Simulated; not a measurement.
# Si2SrPd2, r2SCAN: a self-consistent calculation at fixed positions

Program: an electronic-structure code (development build), plane waves with its own PAW datasets. The cell is a known structure type with other elements put in, at an estimated volume. It was generated, and needn't be a real material.

## Input

Lengths are in Å, energies in eV and positions fractional. Keys for the starting density, mixing and convergence are left out.

```yaml
crystal:
  lattice:
    - [0.0, 4.180415, 0.0]
    - [4.180415, 0.0, 0.0]
    - [2.090208, 2.090208, -5.058692]
  atoms:
    - { symbol: Si, position: [0.384, 0.384, 0.232] }
    - { symbol: Si, position: [0.616, 0.616, 0.768] }
    - { symbol: Sr, position: [0.0, 0.0, 0.0] }
    - { symbol: Pd, position: [0.75, 0.25, 0.5] }
    - { symbol: Pd, position: [0.25, 0.75, 0.5] }
kpoints:
  mp_grid: { grid: [5, 5, 4], shift: [0.5, 0.5, 0.0] }
magnetization:
  spin_polarized: false
scf:
  occupations: { method: fermi_dirac }
  lower_state_search: "off"
hamiltonian:
  pseudopotentials: { kind: paw }
  xc: r2scan
basis:
  ecutwfc: 500
```

## Result

- Free energy: -18808.4618 eV per cell, -3761.6924 eV per atom (its zero depends on the PAW datasets)
- Energy extrapolated to zero smearing: -18808.4169 eV per cell
- Valence electrons: 54
- k-points at the start of the run: 33
- Spin: not polarised

Electrons near each atom are the smooth valence density's integral over a sphere (radii in Å: Si 1.40, Sr 1.40, Pd 1.40). The spheres may overlap, only waves up to 11 Å⁻¹ are summed, and the values aren't ionic charges.

| Atom | Electrons |
|---|---|
| Si 1 | 3.62 |
| Si 2 | 3.62 |
| Sr 3 | 8.16 |
| Pd 4 | 17.50 |
| Pd 5 | 17.50 |

Long-wave Fourier components of the smooth valence density, as its integral over the cell times exp(-iG·r), in electrons:

| h k l | d, Å | Re | Im |
|---|---|---|---|
| 0 0 1 | 5.059 | -22.7 | 0.00 |
| 1 0 1 | 3.864 | 3.21 | 0.00 |
| 0 1 0 | 3.864 | 3.21 | 0.00 |
| 0 1 1 | 3.864 | 3.21 | 0.00 |
| 1 0 0 | 3.864 | 3.21 | 0.00 |
| 1 -1 0 | 2.956 | -16.5 | 0.00 |
| 1 1 1 | 2.956 | -16.5 | 0.00 |
| 0 1 -1 | 2.625 | 4.59 | 0.00 |
| 1 0 2 | 2.625 | 4.60 | 0.00 |
| 0 1 2 | 2.625 | 4.60 | 0.00 |
| 1 0 -1 | 2.625 | 4.59 | 0.00 |
| 1 -1 1 | 2.552 | 24.0 | 0.00 |
| 1 -1 -1 | 2.552 | 24.0 | 0.00 |
| 1 1 0 | 2.552 | 24.0 | 0.00 |

This state isn't known to be the ground state.
